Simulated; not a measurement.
# Ta6Au2, a composed functional: a self-consistent calculation at fixed positions

Program: an electronic-structure code (development build), plane waves with its own PAW datasets. The cell is strained, with displaced atoms. It was generated, and needn't be a real material.

## Input

Lengths are in Å, energies in eV and positions fractional. Keys for the starting density, mixing and convergence are left out.

```yaml
crystal:
  lattice:
    - [5.351623, 0.020338, 0.012404]
    - [0.020338, 5.333339, -0.235084]
    - [0.012404, -0.235084, 5.248011]
  atoms:
    - { symbol: Ta, position: [0.243293, 0.016198, 0.502582] }
    - { symbol: Ta, position: [0.507021, 0.746182, 0.012953] }
    - { symbol: Ta, position: [0.75534, 0.995442, 0.506831] }
    - { symbol: Ta, position: [0.49137, 0.24693, 0.004618] }
    - { symbol: Ta, position: [0.000488, 0.497757, 0.747512] }
    - { symbol: Ta, position: [0.013401, 0.505009, 0.245985] }
    - { symbol: Au, position: [0.002753, 0.993221, 0.003375] }
    - { symbol: Au, position: [0.505786, 0.500419, 0.498224] }
kpoints:
  mp_grid: { grid: [2, 2, 2], shift: [0, 0, 0] }
magnetization:
  spin_polarized: false
scf:
  occupations: { method: fermi_dirac, width: 0.1419 }
hamiltonian:
  pseudopotentials: { kind: paw }
  xc: { preset: r2scan0, exx: 0.11 }
basis:
  ecutwfc: 500
```

## Result

The hybrid ran on the mesh above. Its free energy and density were then corrected to a 4×4×4 mesh, by adding the change that an r2SCAN run showed between the two meshes.

- Free energy: -85978.6659 eV per cell, -10747.3332 eV per atom (its zero depends on the PAW datasets)
- Valence electrons: 116
- k-points at the start of the run: 8
- Spin: not polarised

Electrons near each atom are the smooth valence density's integral over a sphere (radii in Å: Ta 1.40, Au 1.40). The spheres may overlap, only waves up to 11 Å⁻¹ are summed, and the values aren't ionic charges.

| Atom | Electrons |
|---|---|
| Ta 1 | 11.16 |
| Ta 2 | 11.15 |
| Ta 3 | 11.15 |
| Ta 4 | 11.16 |
| Ta 5 | 11.19 |
| Ta 6 | 11.19 |
| Au 7 | 18.09 |
| Au 8 | 18.08 |

Long-wave Fourier components of the smooth valence density, as its integral over the cell times exp(-iG·r), in electrons:

| h k l | d, Å | Re | Im |
|---|---|---|---|
| 1 0 0 | 5.351 | 0.78 | -0.70 |
| 0 1 0 | 5.317 | -0.12 | 0.15 |
| 0 0 1 | 5.232 | 0.07 | -1.04 |
| 0 1 -1 | 3.907 | 10.3 | 0.80 |
| 1 1 0 | 3.787 | 9.98 | 0.67 |
| 1 -1 0 | 3.757 | 13.7 | -0.66 |
| 1 0 1 | 3.751 | 9.76 | -0.01 |
| 1 0 -1 | 3.732 | 11.5 | -1.65 |
| 0 1 1 | 3.574 | 11.7 | 1.44 |
| 1 1 -1 | 3.158 | -0.70 | 1.24 |
| 1 -1 1 | 3.152 | -0.40 | -0.81 |
| 1 1 1 | 2.985 | -0.01 | 0.38 |
| 1 -1 -1 | 2.960 | -1.14 | 0.02 |
| 2 0 0 | 2.676 | 32.4 | -2.09 |

This state isn't known to be the ground state.
